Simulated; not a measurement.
# BaNd2CoO5, a composed functional: a self-consistent calculation at fixed positions

Program: an electronic-structure code (development build), plane waves with its own PAW datasets. The cell matches entry 2002439 of the Crystallography Open Database, at 0.992 times its volume per atom.

## Input

Lengths are in Å, energies in eV and positions fractional. Keys for the starting density, mixing and convergence are left out.

```yaml
crystal:
  lattice:
    - [0.0, 5.939909, 0.0]
    - [3.797712, 0.0, 0.0]
    - [1.898856, 2.969955, -5.884061]
  atoms:
    - { symbol: Ba, position: [0.0, 0.0, 0.0] }
    - { symbol: Nd, position: [0.7031, 0.2031, 0.5938] }
    - { symbol: Nd, position: [0.2969, 0.7969, 0.4062] }
    - { symbol: Co, position: [0.5, 0.5, 0.0] }
    - { symbol: O, position: [0.5, 0.0, 0.0] }
    - { symbol: O, position: [0.11, 0.354, 0.292] }
    - { symbol: O, position: [0.598, 0.354, 0.292] }
    - { symbol: O, position: [0.89, 0.646, 0.708] }
    - { symbol: O, position: [0.402, 0.646, 0.708] }
kpoints:
  mp_grid: { grid: [4, 5, 3], shift: [0.0, 0.5, 0.0] }
magnetization:
  spin_polarized: false
scf:
  occupations: { method: fermi_dirac, width: 0.0156 }
  lower_state_search: "off"
hamiltonian:
  pseudopotentials: { kind: paw }
  xc:
    exchange: { pbe: { weight: 1.0, kappa: 0.772, mu: 0.2708 } }
    correlation: lyp
basis:
  ecutwfc: 420
```

## Result

- Free energy: -28759.4838 eV per cell, -3195.4982 eV per atom (its zero depends on the PAW datasets)
- Energy extrapolated to zero smearing: -28759.4718 eV per cell
- Valence electrons: 85
- k-points at the start of the run: 31
- Spin: not polarised

Electrons near each atom are the smooth valence density's integral over a sphere (radii in Å: Ba 1.40, Nd 1.40, Co 1.39, O 0.95). The spheres may overlap, only waves up to 11 Å⁻¹ are summed, and the values aren't ionic charges.

| Atom | Electrons |
|---|---|
| Ba 1 | 7.36 |
| Nd 2 | 11.64 |
| Nd 3 | 11.64 |
| Co 4 | 16.94 |
| O 5 | 5.77 |
| O 6 | 5.66 |
| O 7 | 5.66 |
| O 8 | 5.66 |
| O 9 | 5.66 |

Long-wave Fourier components of the smooth valence density, as its integral over the cell times exp(-iG·r), in electrons:

| h k l | d, Å | Re | Im |
|---|---|---|---|
| 0 0 1 | 5.884 | 4.04 | 0.00 |
| 1 0 0 | 5.303 | -20.7 | 0.00 |
| 1 0 1 | 5.303 | -20.7 | 0.00 |
| 0 1 0 | 3.614 | -11.6 | 0.00 |
| 0 1 1 | 3.614 | -11.6 | 0.00 |
| 1 0 2 | 3.273 | -1.89 | 0.00 |
| 1 0 -1 | 3.273 | -1.89 | 0.00 |
| 1 1 1 | 3.200 | -1.55 | 0.00 |
| 1 -1 0 | 3.200 | -1.55 | 0.00 |
| 2 0 1 | 2.970 | 15.2 | 0.00 |
| 0 0 2 | 2.942 | 9.63 | 0.00 |
| 1 1 0 | 2.811 | 20.8 | 0.00 |
| 1 1 2 | 2.811 | 20.8 | 0.00 |
| 1 -1 1 | 2.811 | 20.8 | 0.00 |

This state isn't known to be the ground state.
